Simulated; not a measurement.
# N2Cl2Sr4, PBE: a self-consistent calculation at fixed positions

Program: an electronic-structure code (development build), plane waves with its own PAW datasets. The cell is strained, with displaced atoms. It was generated, and needn't be a real material.

## Input

Lengths are in Å, energies in eV and positions fractional. Keys for the starting density, mixing and convergence are left out.

```yaml
crystal:
  lattice:
    - [5.899945, 3.35689, -0.037307]
    - [-1.967848, 3.358968, -0.091189]
    - [0.048861, -2.399726, 6.972594]
  atoms:
    - { symbol: "N", position: [0.228468, 0.743467, 0.49494] }
    - { symbol: "N", position: [0.750506, 0.22397, 0.503631] }
    - { symbol: Cl, position: [0.999576, 0.983544, 0.985167] }
    - { symbol: Cl, position: [0.486872, 0.486792, 0.990118] }
    - { symbol: Sr, position: [0.12232, 0.335713, 0.693529] }
    - { symbol: Sr, position: [0.631021, 0.845544, 0.685276] }
    - { symbol: Sr, position: [0.38429, 0.135486, 0.316441] }
    - { symbol: Sr, position: [0.89146, 0.684536, 0.314483] }
kpoints:
  mp_grid: { grid: [3, 5, 3], shift: [0.0, 0.5, 0.5] }
magnetization:
  spin_polarized: false
scf:
  occupations: { method: fermi_dirac }
  lower_state_search: "off"
hamiltonian:
  pseudopotentials: { kind: paw }
  xc: pbe
basis:
  ecutwfc: 420
```

## Result

- Free energy: -17114.9511 eV per cell, -2139.3689 eV per atom (its zero depends on the PAW datasets)
- Energy extrapolated to zero smearing: -17114.9511 eV per cell
- Valence electrons: 64
- k-points at the start of the run: 23
- Spin: not polarised

Electrons near each atom are the smooth valence density's integral over a sphere (radii in Å: N 1.02, Cl 1.28, Sr 1.40). The spheres may overlap, only waves up to 11 Å⁻¹ are summed, and the values aren't ionic charges.

| Atom | Electrons |
|---|---|
| N 1 | 4.71 |
| N 2 | 4.72 |
| Cl 3 | 6.26 |
| Cl 4 | 6.25 |
| Sr 5 | 8.16 |
| Sr 6 | 8.15 |
| Sr 7 | 8.13 |
| Sr 8 | 8.20 |

Long-wave Fourier components of the smooth valence density, as its integral over the cell times exp(-iG·r), in electrons:

| h k l | d, Å | Re | Im |
|---|---|---|---|
| 0 0 1 | 6.915 | -10.4 | 1.13 |
| 1 0 0 | 6.686 | 1.28 | -0.42 |
| 1 0 -1 | 5.284 | 0.04 | -1.00 |
| 1 0 1 | 4.439 | -1.07 | -0.38 |
| 0 1 -1 | 3.791 | -2.88 | 0.54 |
| 0 1 0 | 3.699 | 2.28 | 0.91 |
| 0 0 2 | 3.457 | 1.10 | 1.89 |
| 2 0 0 | 3.343 | 1.79 | -0.50 |
| 1 1 -1 | 3.337 | 3.29 | -0.79 |
| 1 -1 0 | 3.330 | 4.05 | -0.19 |
| 1 0 -2 | 3.313 | -1.16 | -0.57 |
| 1 -1 1 | 3.260 | -4.38 | 1.13 |
| 2 0 -1 | 3.236 | -3.84 | 2.49 |
| 1 1 0 | 3.150 | -4.14 | 3.15 |

This state isn't known to be the ground state.
